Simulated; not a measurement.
# Fe2Rb2S4, a composed functional: a self-consistent calculation at fixed positions

Program: an electronic-structure code (development build), plane waves with its own PAW datasets. The cell matches entry 1008342 of the Crystallography Open Database, at 0.997 times its volume per atom.

## Input

Lengths are in Å, energies in eV and positions fractional. Keys for the starting density, mixing and convergence are left out.

```yaml
crystal:
  lattice:
    - [3.59030904, 5.80272649, 0.0]
    - [3.59030904, -5.80272649, 0.0]
    - [2.05116568, 0.0, -5.02624287]
  atoms:
    - { symbol: Fe, position: [0.0, 0.0, 0.75] }
    - { symbol: Fe, position: [0.0, 0.0, 0.25] }
    - { symbol: Rb, position: [0.354, 0.646, 0.75] }
    - { symbol: Rb, position: [0.646, 0.354, 0.25] }
    - { symbol: S, position: [0.299, 0.079, 0.93] }
    - { symbol: S, position: [0.921, 0.701, 0.57] }
    - { symbol: S, position: [0.701, 0.921, 0.07] }
    - { symbol: S, position: [0.079, 0.299, 0.43] }
kpoints:
  mp_grid: { grid: [3, 3, 4], shift: [0.5, 0.5, 0.0] }
magnetization:
  spin_polarized: false
scf:
  occupations: { method: fermi_dirac }
  lower_state_search: "off"
hamiltonian:
  pseudopotentials: { kind: paw }
  xc: { exchange: rpbe, correlation: pbe }
basis:
  ecutwfc: 420
```

## Result

- Free energy: -19146.2191 eV per cell, -2393.2774 eV per atom (its zero depends on the PAW datasets)
- Energy extrapolated to zero smearing: -19146.0711 eV per cell
- Valence electrons: 74
- k-points at the start of the run: 14
- Spin: not polarised

Electrons near each atom are the smooth valence density's integral over a sphere (radii in Å: Fe 1.40, Rb 1.40, S 1.32). The spheres may overlap, only waves up to 11 Å⁻¹ are summed, and the values aren't ionic charges.

| Atom | Electrons |
|---|---|
| Fe 1 | 15.98 |
| Fe 2 | 15.98 |
| Rb 3 | 7.47 |
| Rb 4 | 7.47 |
| S 5 | 5.35 |
| S 6 | 5.35 |
| S 7 | 5.35 |
| S 8 | 5.35 |

Long-wave Fourier components of the smooth valence density, as its integral over the cell times exp(-iG·r), in electrons:

| h k l | d, Å | Re | Im |
|---|---|---|---|
| 1 -1 0 | 5.803 | 28.9 | 0.00 |
| 0 1 0 | 5.769 | 25.9 | 0.00 |
| 1 0 0 | 5.769 | 25.9 | 0.00 |
| 0 1 1 | 4.612 | -2.29 | 0.00 |
| 1 0 1 | 4.612 | 2.29 | 0.00 |
| 1 -1 1 | 3.799 | -4.26 | 0.00 |
| 1 -1 -1 | 3.799 | 4.26 | 0.00 |
| 1 -2 0 | 3.344 | 30.5 | 0.00 |
| 2 -1 0 | 3.344 | 30.5 | 0.00 |
| 1 1 0 | 3.324 | 24.6 | 0.00 |
| 0 1 -1 | 3.292 | 15.2 | 0.00 |
| 1 0 -1 | 3.292 | -15.2 | 0.00 |
| 1 -2 -1 | 3.066 | 3.25 | 0.00 |
| 2 -1 1 | 3.066 | -3.25 | 0.00 |

This state isn't known to be the ground state.
